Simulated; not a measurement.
# F6Rb2KCr, PBE: a self-consistent calculation at fixed positions

Program: an electronic-structure code (development build), plane waves with its own PAW datasets. The cell is a slab in vacuum. It was generated, and needn't be a real material.

## Input

Lengths are in Å, energies in eV and positions fractional. Keys for the starting density, mixing and convergence are left out.

```yaml
crystal:
  lattice:
    - [6.110482, 0.0, 0.0]
    - [3.230289, 5.450711, 0.0]
    - [0.0, 0.0, 20.98726091]
  atoms:
    - { symbol: F, position: [0.785763, 0.258242, 0.40500759] }
    - { symbol: F, position: [0.260651, 0.81622, 0.4102203] }
    - { symbol: F, position: [0.483068, 0.016066, 0.54306573] }
    - { symbol: F, position: [0.999217, 0.478982, 0.54318192] }
    - { symbol: F, position: [0.451863, 0.44165, 0.54497996] }
    - { symbol: F, position: [0.830375, 0.836563, 0.40813533] }
    - { symbol: Rb, position: [0.335136, 0.277355, 0.42189479] }
    - { symbol: Rb, position: [0.031513, 0.94917, 0.53943883] }
    - { symbol: K, position: [0.641704, 0.620089, 0.47234889] }
    - { symbol: Cr, position: [0.304359, 0.337835, 0.59499241] }
kpoints:
  mp_grid: { grid: [4, 4, 1], shift: [0.5, 0.0, 0.0] }
magnetization:
  spin_polarized: false
scf:
  occupations: { method: fermi_dirac, width: 0.0202 }
  lower_state_search: "off"
hamiltonian:
  pseudopotentials: { kind: paw }
  xc: pbe
efield:
  axis: 3
  dipole_correction: true
basis:
  ecutwfc: 420
```

## Result

- Free energy: -16299.3676 eV per cell, -1629.9368 eV per atom (its zero depends on the PAW datasets)
- Energy extrapolated to zero smearing: -16299.3201 eV per cell
- Valence electrons: 83
- k-points at the start of the run: 8
- Spin: not polarised

Electrons near each atom are the smooth valence density's integral over a sphere (radii in Å: F 0.96, Rb 1.40, K 1.40, Cr 1.40). The spheres may overlap, only waves up to 11 Å⁻¹ are summed, and the values aren't ionic charges.

| Atom | Electrons |
|---|---|
| F 1 | 6.55 |
| F 2 | 6.55 |
| F 3 | 6.64 |
| F 4 | 6.67 |
| F 5 | 6.75 |
| F 6 | 6.51 |
| Rb 7 | 7.45 |
| Rb 8 | 7.44 |
| K 9 | 7.96 |
| Cr 10 | 13.79 |

Long-wave Fourier components of the smooth valence density, as its integral over the cell times exp(-iG·r), in electrons:

| h k l | d, Å | Re | Im |
|---|---|---|---|
| 0 0 1 | 20.987 | -74.1 | -1.78 |
| 0 0 2 | 10.494 | 50.6 | 1.94 |
| 0 0 3 | 6.996 | -20.7 | 0.63 |
| 0 1 0 | 5.451 | -6.60 | -8.41 |
| 1 1 0 | 5.403 | -5.46 | 11.3 |
| 0 1 1 | 5.276 | 12.7 | 1.13 |
| 0 1 -1 | 5.276 | -0.49 | 11.9 |
| 1 0 0 | 5.257 | -7.40 | -9.54 |
| 0 0 4 | 5.247 | -6.43 | -5.92 |
| 1 1 1 | 5.232 | -0.07 | -16.1 |
| 1 1 -1 | 5.232 | 10.0 | -1.66 |
| 1 0 1 | 5.099 | 15.7 | 5.35 |
| 1 0 -1 | 5.099 | -1.98 | 10.3 |
| 0 1 2 | 4.837 | -15.9 | 6.85 |

This state isn't known to be the ground state.
